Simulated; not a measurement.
# K4Ag2Sb2, r2SCAN: a self-consistent calculation at fixed positions

Program: an electronic-structure code (development build), plane waves with its own PAW datasets. The cell is strained, with displaced atoms. It was generated, and needn't be a real material.

## Input

Lengths are in Å, energies in eV and positions fractional. Keys for the starting density, mixing and convergence are left out.

```yaml
crystal:
  lattice:
    - [5.209929, 3.95075, -0.064783]
    - [5.432285, -4.230774, 0.005471]
    - [0.035678, 0.05322, -6.108145]
  atoms:
    - { symbol: K, position: [0.674754, 0.980267, 0.754267] }
    - { symbol: K, position: [0.318605, 0.020207, 0.26188] }
    - { symbol: K, position: [0.974353, 0.675128, 0.23839] }
    - { symbol: K, position: [0.025315, 0.319212, 0.742085] }
    - { symbol: Ag, position: [0.492527, 0.505933, 0.99402] }
    - { symbol: Ag, position: [0.492428, 0.499157, 0.49889] }
    - { symbol: Sb, position: [0.226949, 0.773069, 0.737048] }
    - { symbol: Sb, position: [0.75865, 0.239718, 0.253647] }
kpoints:
  mp_grid: { grid: [3, 3, 3], shift: [0.5, 0.0, 0.0] }
magnetization:
  spin_polarized: false
scf:
  occupations: { method: fermi_dirac }
  lower_state_search: "off"
hamiltonian:
  pseudopotentials: { kind: paw }
  xc: r2scan
basis:
  ecutwfc: 500
```

## Result

- Free energy: -34379.9770 eV per cell, -4297.4971 eV per atom (its zero depends on the PAW datasets)
- Energy extrapolated to zero smearing: -34379.9768 eV per cell
- Valence electrons: 104
- k-points at the start of the run: 14
- Spin: not polarised

Electrons near each atom are the smooth valence density's integral over a sphere (radii in Å: K 1.40, Ag 1.40, Sb 1.40). The spheres may overlap, only waves up to 11 Å⁻¹ are summed, and the values aren't ionic charges.

| Atom | Electrons |
|---|---|
| K 1 | 7.84 |
| K 2 | 7.84 |
| K 3 | 7.84 |
| K 4 | 7.84 |
| Ag 5 | 18.07 |
| Ag 6 | 18.14 |
| Sb 7 | 13.22 |
| Sb 8 | 13.22 |

Long-wave Fourier components of the smooth valence density, as the integral over the cell of the density times exp(-iG·r), in electrons:

| h k l | d, Å | Re | Im |
|---|---|---|---|
| 0 1 0 | 6.653 | -23.4 | 0.30 |
| 1 0 0 | 6.317 | -23.4 | -1.63 |
| 0 0 1 | 6.107 | -1.56 | 0.51 |
| 1 1 0 | 5.315 | 42.3 | 0.86 |
| 0 1 -1 | 4.515 | 12.6 | 0.12 |
| 0 1 1 | 4.484 | -13.6 | 1.48 |
| 1 0 1 | 4.437 | 13.6 | 1.73 |
| 1 0 -1 | 4.346 | -13.1 | 1.08 |
| 1 -1 0 | 4.086 | 0.56 | 0.00 |
| 1 1 1 | 4.034 | -1.20 | 0.91 |
| 1 1 -1 | 3.986 | -0.92 | 0.11 |
| 1 -1 1 | 3.424 | -16.3 | 1.40 |
| 1 -1 -1 | 3.368 | 18.1 | -0.06 |
| 0 2 0 | 3.327 | 12.1 | 0.38 |

This state isn't known to be the ground state.
